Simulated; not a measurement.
# Zr6Al2Fe, HSE06: a self-consistent calculation at fixed positions

Program: an electronic-structure code (development build), plane waves with its own PAW datasets. The cell is strained, with displaced atoms. It was generated, and needn't be a real material.

## Input

Lengths are in Å, energies in eV and positions fractional. Keys for the starting density, mixing and convergence are left out.

```yaml
crystal:
  lattice:
    - [7.672075, -0.004957, 0.001044]
    - [-3.840331, 6.653877, 0.01856]
    - [0.000443, 0.009348, 3.252525]
  atoms:
    - { symbol: Zr, position: [0.258543, 0.998138, 0.510887] }
    - { symbol: Zr, position: [0.748638, 0.739147, 0.487007] }
    - { symbol: Zr, position: [0.993425, 0.254153, 0.514695] }
    - { symbol: Al, position: [0.33028, 0.675537, 0.497817] }
    - { symbol: Al, position: [0.672282, 0.336244, 0.511823] }
    - { symbol: Fe, position: [0.002397, 0.006841, 0.996352] }
    - { symbol: Zr, position: [0.620805, 0.011199, 0.994207] }
    - { symbol: Zr, position: [0.385561, 0.38966, 0.012805] }
    - { symbol: Zr, position: [0.994807, 0.585309, 0.99607] }
kpoints:
  mp_grid: { grid: [2, 2, 3], shift: [0, 0, 0] }
magnetization:
  spin_polarized: false
scf:
  occupations: { method: fermi_dirac }
hamiltonian:
  pseudopotentials: { kind: paw }
  xc: hse06
basis:
  ecutwfc: 420
```

## Result

The hybrid ran on the mesh above. Its free energy and density were then corrected to a 3×3×6 mesh, by adding the change that a PBE run showed between the two meshes.

- Free energy: -30671.8515 eV per cell, -3407.9835 eV per atom (its zero depends on the PAW datasets)
- Valence electrons: 94
- k-points at the start of the run: 8
- Spin: not polarised

Electrons near each atom are the smooth valence density's integral over a sphere (radii in Å: Zr 1.40, Al 1.40, Fe 1.40). The spheres may overlap, only waves up to 11 Å⁻¹ are summed, and the values aren't ionic charges.

| Atom | Electrons |
|---|---|
| Zr 1 | 10.18 |
| Zr 2 | 10.16 |
| Zr 3 | 10.33 |
| Al 4 | 2.38 |
| Al 5 | 2.47 |
| Fe 6 | 16.27 |
| Zr 7 | 10.12 |
| Zr 8 | 10.06 |
| Zr 9 | 10.15 |

Long-wave Fourier components of the smooth valence density, as its integral over the cell times exp(-iG·r), in electrons:

| h k l | d, Å | Re | Im |
|---|---|---|---|
| 0 1 0 | 6.651 | 15.5 | -2.51 |
| 1 -1 0 | 6.650 | 15.0 | 0.98 |
| 1 0 0 | 6.642 | 17.5 | 0.88 |
| 1 -2 0 | 3.841 | -2.51 | 1.23 |
| 1 1 0 | 3.837 | -2.99 | 0.15 |
| 2 -1 0 | 3.836 | -3.51 | -0.76 |
| 0 2 0 | 3.326 | 15.7 | -1.65 |
| 2 -2 0 | 3.325 | 15.6 | -0.33 |
| 2 0 0 | 3.321 | 12.6 | 1.18 |
| 0 0 1 | 3.252 | 10.4 | 0.72 |
| 0 1 1 | 2.929 | 3.86 | -0.59 |
| 1 -1 -1 | 2.925 | 3.71 | 2.40 |
| 1 0 1 | 2.925 | 4.19 | 1.04 |
| 1 -1 1 | 2.919 | 3.37 | 0.39 |

This state isn't known to be the ground state.
